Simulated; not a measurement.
# LiN6B3Eu4, PBEsol: a self-consistent calculation at fixed positions

Program: an electronic-structure code (development build), plane waves with its own PAW datasets. The cell is strained, with displaced atoms. It was generated, and needn't be a real material.

## Input

Lengths are in Å, energies in eV and positions fractional. Keys for the starting density, mixing and convergence are left out.

```yaml
crystal:
  lattice:
    - [-3.874042, 3.872988, 3.840915]
    - [3.695331, -3.777549, 3.566765]
    - [3.638821, 3.542328, -3.745476]
  atoms:
    - { symbol: Li, position: [0.999845, 0.992178, 0.003935] }
    - { symbol: "N", position: [0.987509, 0.306696, 0.318467] }
    - { symbol: "N", position: [0.302189, 0.003785, 0.310998] }
    - { symbol: "N", position: [0.000365, 0.678969, 0.680765] }
    - { symbol: "N", position: [0.679743, 0.984733, 0.684687] }
    - { symbol: "N", position: [0.313113, 0.320623, 0.00654] }
    - { symbol: "N", position: [0.669512, 0.6818, 0.988817] }
    - { symbol: B, position: [0.998272, 0.497983, 0.502664] }
    - { symbol: B, position: [0.511025, 0.996234, 0.505242] }
    - { symbol: B, position: [0.498589, 0.507763, 0.002041] }
    - { symbol: Eu, position: [0.49596, 0.495885, 0.488644] }
    - { symbol: Eu, position: [0.499973, 0.003748, 0.993659] }
    - { symbol: Eu, position: [0.996846, 0.007703, 0.500165] }
    - { symbol: Eu, position: [0.000962, 0.503297, 0.002658] }
kpoints:
  mp_grid: { grid: [4, 4, 4], shift: [0.0, 0.5, 0.0] }
magnetization:
  spin_polarized: false
scf:
  occupations: { method: fermi_dirac }
  lower_state_search: "off"
hamiltonian:
  pseudopotentials: { kind: paw }
  xc: pbesol
basis:
  ecutwfc: 420
```

## Result

- Free energy: -37578.6817 eV per cell, -2684.1915 eV per atom (its zero depends on the PAW datasets)
- Energy extrapolated to zero smearing: -37577.0146 eV per cell
- Valence electrons: 110
- k-points at the start of the run: 32
- Spin: not polarised

Electrons near each atom are the smooth valence density's integral over a sphere (radii in Å: Li 1.40, N 1.02, B 1.15, Eu 1.40). The spheres may overlap, only waves up to 11 Å⁻¹ are summed, and the values aren't ionic charges.

| Atom | Electrons |
|---|---|
| Li 1 | 2.90 |
| N 2 | 5.07 |
| N 3 | 4.85 |
| N 4 | 5.09 |
| N 5 | 5.06 |
| N 6 | 5.00 |
| N 7 | 5.06 |
| B 8 | 4.55 |
| B 9 | 3.87 |
| B 10 | 4.26 |
| Eu 11 | 14.80 |
| Eu 12 | 14.76 |
| Eu 13 | 14.78 |
| Eu 14 | 14.77 |

Long-wave Fourier components of the smooth valence density, as its integral over the cell times exp(-iG·r), in electrons:

| h k l | d, Å | Re | Im |
|---|---|---|---|
| 1 -1 0 | 5.375 | 2.51 | 1.16 |
| 1 0 -1 | 5.330 | 1.68 | -0.27 |
| 1 0 0 | 5.296 | 1.97 | -0.07 |
| 0 1 -1 | 5.173 | 2.93 | -0.17 |
| 0 1 0 | 5.084 | 1.90 | -0.60 |
| 0 0 1 | 5.048 | 2.00 | -0.56 |
| 1 -1 1 | 3.701 | -28.3 | -2.22 |
| 1 1 -1 | 3.700 | -27.9 | 2.64 |
| 1 -1 -1 | 3.658 | -27.4 | 0.33 |
| 2 -1 0 | 3.134 | -11.7 | -0.55 |
| 2 -1 -1 | 3.127 | -8.95 | -2.24 |
| 2 0 -1 | 3.124 | -10.4 | -1.35 |
| 1 -2 1 | 3.032 | -10.3 | -1.96 |
| 1 1 -2 | 3.008 | -10.2 | -0.70 |

This state isn't known to be the ground state.
